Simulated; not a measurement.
# CuO4Ca2Cl2Lu2I2, PBE: a self-consistent calculation at fixed positions

Program: an electronic-structure code (development build), plane waves with its own PAW datasets. The cell is a stack of two films. It was generated, and needn't be a real material.

## Input

Lengths are in Å, energies in eV and positions fractional. Keys for the starting density, mixing and convergence are left out.

```yaml
crystal:
  lattice:
    - [3.815195, -0.018498, -0.010084]
    - [-0.018498, 3.872937, 0.050303]
    - [-0.045918, 0.229056, 17.66131]
  atoms:
    - { symbol: Cu, position: [0.401107, 0.731052, 0.21427], spin: 1.0 }
    - { symbol: O, position: [0.898432, 0.71748, 0.212948] }
    - { symbol: O, position: [0.403226, 0.229582, 0.212792] }
    - { symbol: Ca, position: [0.898684, 0.225202, 0.301111] }
    - { symbol: Ca, position: [0.905112, 0.232255, 0.124933] }
    - { symbol: Cl, position: [0.3807, 0.737681, 0.058347] }
    - { symbol: Cl, position: [0.383174, 0.733922, 0.370376] }
    - { symbol: Lu, position: [0.74679, 0.372086, 0.655389] }
    - { symbol: Lu, position: [0.24069, 0.886807, 0.776917] }
    - { symbol: I, position: [0.249597, 0.882512, 0.550043] }
    - { symbol: I, position: [0.750585, 0.373167, 0.880176] }
    - { symbol: O, position: [0.732521, 0.872964, 0.716311] }
    - { symbol: O, position: [0.241947, 0.376315, 0.715757] }
kpoints:
  mp_grid: { grid: [5, 5, 1], shift: [0.5, 0.5, 0.0] }
magnetization:
  spin_polarized: true
scf:
  occupations: { method: cold, width: 0.1448 }
hamiltonian:
  pseudopotentials: { kind: paw }
  xc: pbe
basis:
  ecutwfc: 420
```

## Result

- Free energy: -59197.9062 eV per cell, -4553.6851 eV per atom (its zero depends on the PAW datasets)
- Energy extrapolated to zero smearing: -59197.9070 eV per cell
- Valence electrons: 161
- k-points at the start of the run: 13
- Spin: collinear
- Total spin moment of the cell: about 0.1 μB

Electrons near each atom are the smooth valence density's integral over a sphere (radii in Å: Cu 1.40, O 0.95, Ca 1.40, Cl 1.28, Lu 1.40, I 1.40). The spheres may overlap, only waves up to 11 Å⁻¹ are summed, and the values aren't ionic charges. The spin moments are the program's own, from other spheres that don't overlap.

| Atom | Electrons | Spin moment, μB |
|---|---|---|
| Cu 1 | 19.36 | 0.07 |
| O 2 | 5.71 | 0.01 |
| O 3 | 5.70 | 0.01 |
| Ca 4 | 8.48 | 0.00 |
| Ca 5 | 8.48 | 0.00 |
| Cl 6 | 6.24 | 0.00 |
| Cl 7 | 6.24 | 0.00 |
| Lu 8 | 23.04 | 0.00 |
| Lu 9 | 23.05 | 0.00 |
| I 10 | 15.15 | 0.00 |
| I 11 | 15.16 | 0.00 |
| O 12 | 5.79 | 0.00 |
| O 13 | 5.79 | 0.00 |

Long-wave Fourier components of the smooth valence density, as its integral over the cell times exp(-iG·r), in electrons:

| h k l | d, Å | Re | Im |
|---|---|---|---|
| 0 0 1 | 17.657 | -3.40 | 19.4 |
| 0 0 2 | 8.828 | -57.6 | -27.1 |
| 0 0 3 | 5.886 | -10.3 | 11.6 |
| 0 0 4 | 4.414 | 6.27 | 7.61 |
| 0 1 0 | 3.872 | 0.35 | 10.1 |
| 1 0 0 | 3.815 | -8.45 | -7.72 |
| 0 1 1 | 3.803 | 6.76 | -0.75 |
| 0 1 -1 | 3.762 | -16.7 | -3.51 |
| 1 0 -1 | 3.733 | 6.31 | -3.12 |
| 1 0 1 | 3.725 | -8.31 | 12.6 |
| 0 1 2 | 3.580 | -2.17 | -2.21 |
| 0 0 5 | 3.531 | 6.42 | -3.00 |
| 0 1 -2 | 3.513 | -0.04 | -10.9 |
| 1 0 -2 | 3.509 | 0.96 | 1.92 |

This state isn't known to be the ground state.
